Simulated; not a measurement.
# F6CsBr, r2SCAN: a self-consistent calculation at fixed positions

Program: an electronic-structure code (development build), plane waves with its own PAW datasets. The cell is strained, with displaced atoms. It was generated, and needn't be a real material.

## Input

Lengths are in Å, energies in eV and positions fractional. Keys for the starting density, mixing and convergence are left out.

```yaml
crystal:
  lattice:
    - [5.093047, 0.016251, -0.046227]
    - [-0.560487, 5.053971, -0.022088]
    - [-0.62425, -0.674443, 5.070781]
  atoms:
    - { symbol: F, position: [0.052505, 0.795084, 0.681518] }
    - { symbol: F, position: [0.710094, 0.071449, 0.806896] }
    - { symbol: F, position: [0.829524, 0.680522, 0.10624] }
    - { symbol: F, position: [0.913295, 0.179056, 0.277957] }
    - { symbol: F, position: [0.300322, 0.924848, 0.206468] }
    - { symbol: F, position: [0.229569, 0.316354, 0.955576] }
    - { symbol: Cs, position: [0.513407, 0.497103, 0.508756] }
    - { symbol: Br, position: [0.013748, 0.01267, 0.999215] }
kpoints:
  mp_grid: { grid: [4, 4, 4], shift: [0.5, 0.0, 0.5] }
magnetization:
  spin_polarized: false
scf:
  occupations: { method: methfessel_paxton, width: 0.0143 }
  lower_state_search: "off"
hamiltonian:
  pseudopotentials: { kind: paw }
  xc: r2scan
basis:
  ecutwfc: 500
```

## Result

- Free energy: -13332.0564 eV per cell, -1666.5070 eV per atom (its zero depends on the PAW datasets)
- Energy extrapolated to zero smearing: -13332.0564 eV per cell
- Valence electrons: 58
- k-points at the start of the run: 32
- Spin: not polarised

Electrons near each atom are the smooth valence density's integral over a sphere (radii in Å: F 0.96, Cs 1.40, Br 1.40). The spheres may overlap, only waves up to 11 Å⁻¹ are summed, and the values aren't ionic charges.

| Atom | Electrons |
|---|---|
| F 1 | 6.71 |
| F 2 | 6.74 |
| F 3 | 6.65 |
| F 4 | 6.76 |
| F 5 | 6.73 |
| F 6 | 6.70 |
| Cs 7 | 6.70 |
| Br 8 | 7.66 |

Long-wave Fourier components of the smooth valence density, as its integral over the cell times exp(-iG·r), in electrons:

| h k l | d, Å | Re | Im |
|---|---|---|---|
| 0 0 1 | 5.061 | 10.1 | -2.52 |
| 1 0 0 | 5.010 | 10.6 | 0.75 |
| 0 1 0 | 5.008 | 9.36 | 0.16 |
| 1 0 -1 | 3.852 | 7.77 | -0.21 |
| 0 1 -1 | 3.832 | 6.24 | -2.40 |
| 1 -1 0 | 3.786 | 7.43 | -2.01 |
| 1 1 0 | 3.340 | 5.25 | 2.88 |
| 0 1 1 | 3.339 | 3.79 | -3.02 |
| 1 0 1 | 3.327 | 3.98 | -2.42 |
| 1 1 -1 | 3.065 | 5.86 | -0.12 |
| 1 -1 -1 | 3.041 | 5.07 | 1.10 |
| 1 -1 1 | 3.023 | 3.46 | 1.49 |
| 1 1 1 | 2.574 | -26.1 | 1.22 |
| 0 0 2 | 2.531 | -6.87 | -3.75 |

This state isn't known to be the ground state.
